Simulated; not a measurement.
# Co8B2Gd2, LDA: a self-consistent calculation at fixed positions

Program: an electronic-structure code (development build), plane waves with its own PAW datasets. The cell is a known structure type with other elements put in, then strained and with its atoms displaced. It was generated, and needn't be a real material.

## Input

Lengths are in Å, energies in eV and positions fractional. Keys for the starting density, mixing and convergence are left out.

```yaml
crystal:
  lattice:
    - [4.741294, 0.167345, 0.021361]
    - [-2.225721, 4.253752, -0.158385]
    - [0.029331, -0.23419, 6.717028]
  atoms:
    - { symbol: Co, position: [0.334276, 0.683043, 0.023343] }
    - { symbol: Co, position: [0.667, 0.354467, 0.002359] }
    - { symbol: B, position: [0.332384, 0.683043, 0.489605] }
    - { symbol: B, position: [0.652087, 0.331009, 0.49294] }
    - { symbol: Gd, position: [0.011327, 0.045141, 0.514877] }
    - { symbol: Gd, position: [0.000478, 0.989473, 0.010027] }
    - { symbol: Co, position: [0.505484, 0.015654, 0.29935] }
    - { symbol: Co, position: [0.488958, 0.49787, 0.279215] }
    - { symbol: Co, position: [0.021976, 0.471109, 0.301652] }
    - { symbol: Co, position: [0.00801, 0.486676, 0.737136] }
    - { symbol: Co, position: [0.495192, 0.497466, 0.707144] }
    - { symbol: Co, position: [0.480336, 0.01869, 0.740922] }
kpoints:
  mp_grid: { grid: [4, 4, 3], shift: [0.0, 0.0, 0.0] }
magnetization:
  spin_polarized: false
scf:
  occupations: { method: fermi_dirac }
  lower_state_search: "off"
hamiltonian:
  pseudopotentials: { kind: paw }
  xc: lda
basis:
  ecutwfc: 420
```

## Result

- Free energy: -59044.5902 eV per cell, -4920.3825 eV per atom (its zero depends on the PAW datasets)
- Energy extrapolated to zero smearing: -59043.6469 eV per cell
- Valence electrons: 178
- k-points at the start of the run: 26
- Spin: not polarised

Electrons near each atom are the smooth valence density's integral over a sphere (radii in Å: Co 1.39, B 1.15, Gd 1.40). The spheres may overlap, only waves up to 11 Å⁻¹ are summed, and the values aren't ionic charges.

| Atom | Electrons |
|---|---|
| Co 1 | 17.14 |
| Co 2 | 17.16 |
| B 3 | 3.38 |
| B 4 | 3.44 |
| Gd 5 | 16.26 |
| Gd 6 | 16.07 |
| Co 7 | 17.58 |
| Co 8 | 17.70 |
| Co 9 | 17.62 |
| Co 10 | 17.24 |
| Co 11 | 17.48 |
| Co 12 | 17.26 |

Long-wave Fourier components of the smooth valence density, as its integral over the cell times exp(-iG·r), in electrons:

| h k l | d, Å | Re | Im |
|---|---|---|---|
| 0 0 1 | 6.705 | 7.27 | -1.16 |
| 0 1 0 | 4.322 | -19.3 | -8.52 |
| 1 0 0 | 4.278 | -19.0 | -6.55 |
| 1 -1 0 | 4.035 | -17.3 | 3.18 |
| 0 1 -1 | 3.753 | -6.51 | 5.91 |
| 1 0 -1 | 3.645 | -5.05 | -0.06 |
| 1 0 1 | 3.569 | -7.07 | 4.04 |
| 1 -1 1 | 3.525 | -0.61 | -6.05 |
| 0 1 1 | 3.523 | -3.99 | 8.43 |
| 1 -1 -1 | 3.394 | -13.3 | -5.92 |
| 0 0 2 | 3.352 | -19.5 | 2.65 |
| 0 1 -2 | 2.743 | 22.8 | 3.60 |
| 1 0 -2 | 2.669 | 29.4 | 3.52 |
| 1 -1 2 | 2.635 | 26.8 | -15.5 |

This state isn't known to be the ground state.
